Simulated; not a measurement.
# In4Co5MgS4, r2SCAN: a self-consistent calculation at fixed positions

Program: an electronic-structure code (development build), plane waves with its own PAW datasets. The cell is a crystal's, with a point defect. It was generated, and needn't be a real material.

## Input

Lengths are in Å, energies in eV and positions fractional. Keys for the starting density, mixing and convergence are left out.

```yaml
crystal:
  lattice:
    - [2.545698, -4.604433, 0.010722]
    - [5.385996, 2.989757, -4.261527]
    - [2.896344, 1.592283, 4.305768]
  atoms:
    - { symbol: In, position: [0.006399, 0.99703, 0.988223] }
    - { symbol: In, position: [0.504042, 0.505277, 0.507879] }
    - { symbol: Co, position: [0.248825, 0.249307, 0.250783] }
    - { symbol: Co, position: [0.752826, 0.747721, 0.753757] }
    - { symbol: Co, position: [0.74821, 0.248327, 0.250655] }
    - { symbol: Co, position: [0.245383, 0.753621, 0.749792] }
    - { symbol: Co, position: [0.002884, 0.99338, 0.487204] }
    - { symbol: Mg, position: [0.500372, 0.506713, 0.010677] }
    - { symbol: S, position: [0.998939, 0.283167, 0.554662] }
    - { symbol: S, position: [0.498549, 0.785888, 0.056873] }
    - { symbol: S, position: [0.487123, 0.226343, 0.940254] }
    - { symbol: S, position: [0.008208, 0.719698, 0.443402] }
    - { symbol: In, position: [0.506111, 0.006698, 0.499668] }
    - { symbol: In, position: [0.996113, 0.49883, 0.007715] }
kpoints:
  mp_grid: { grid: [4, 3, 4], shift: [0.0, 0.5, 0.0] }
magnetization:
  spin_polarized: false
scf:
  occupations: { method: fermi_dirac }
  lower_state_search: "off"
hamiltonian:
  pseudopotentials: { kind: paw }
  xc: r2scan
basis:
  ecutwfc: 500
```

## Result

- Free energy: -53657.4319 eV per cell, -3832.6737 eV per atom (its zero depends on the PAW datasets)
- Energy extrapolated to zero smearing: -53657.2902 eV per cell
- Valence electrons: 171
- k-points at the start of the run: 26
- Spin: not polarised

Electrons near each atom are the smooth valence density's integral over a sphere (radii in Å: In 1.40, Co 1.39, Mg 1.40, S 1.32). The spheres may overlap, only waves up to 11 Å⁻¹ are summed, and the values aren't ionic charges.

| Atom | Electrons |
|---|---|
| In 1 | 11.46 |
| In 2 | 11.48 |
| Co 3 | 17.34 |
| Co 4 | 17.28 |
| Co 5 | 17.25 |
| Co 6 | 17.33 |
| Co 7 | 17.28 |
| Mg 8 | 10.09 |
| S 9 | 5.65 |
| S 10 | 5.70 |
| S 11 | 5.70 |
| S 12 | 5.76 |
| In 13 | 11.63 |
| In 14 | 11.68 |

Long-wave Fourier components of the smooth valence density, as its integral over the cell times exp(-iG·r), in electrons:

| h k l | d, Å | Re | Im |
|---|---|---|---|
| 0 1 0 | 7.481 | 7.08 | 1.03 |
| 0 0 1 | 5.421 | -6.41 | -1.03 |
| 1 0 0 | 5.261 | 7.19 | -0.35 |
| 0 1 1 | 4.497 | -73.4 | 0.23 |
| 1 -1 0 | 4.309 | 19.7 | -2.51 |
| 1 1 0 | 4.298 | 19.6 | -0.01 |
| 0 1 -1 | 4.290 | 32.8 | 0.53 |
| 1 0 1 | 3.782 | 0.79 | -0.40 |
| 1 0 -1 | 3.770 | 0.73 | -0.05 |
| 0 2 0 | 3.741 | -11.4 | 0.08 |
| 1 1 1 | 3.420 | -6.57 | -1.54 |
| 1 -1 -1 | 3.417 | -6.38 | 0.24 |
| 1 -1 1 | 3.332 | -3.74 | 0.42 |
| 1 1 -1 | 3.318 | -6.35 | -1.09 |

This state isn't known to be the ground state.
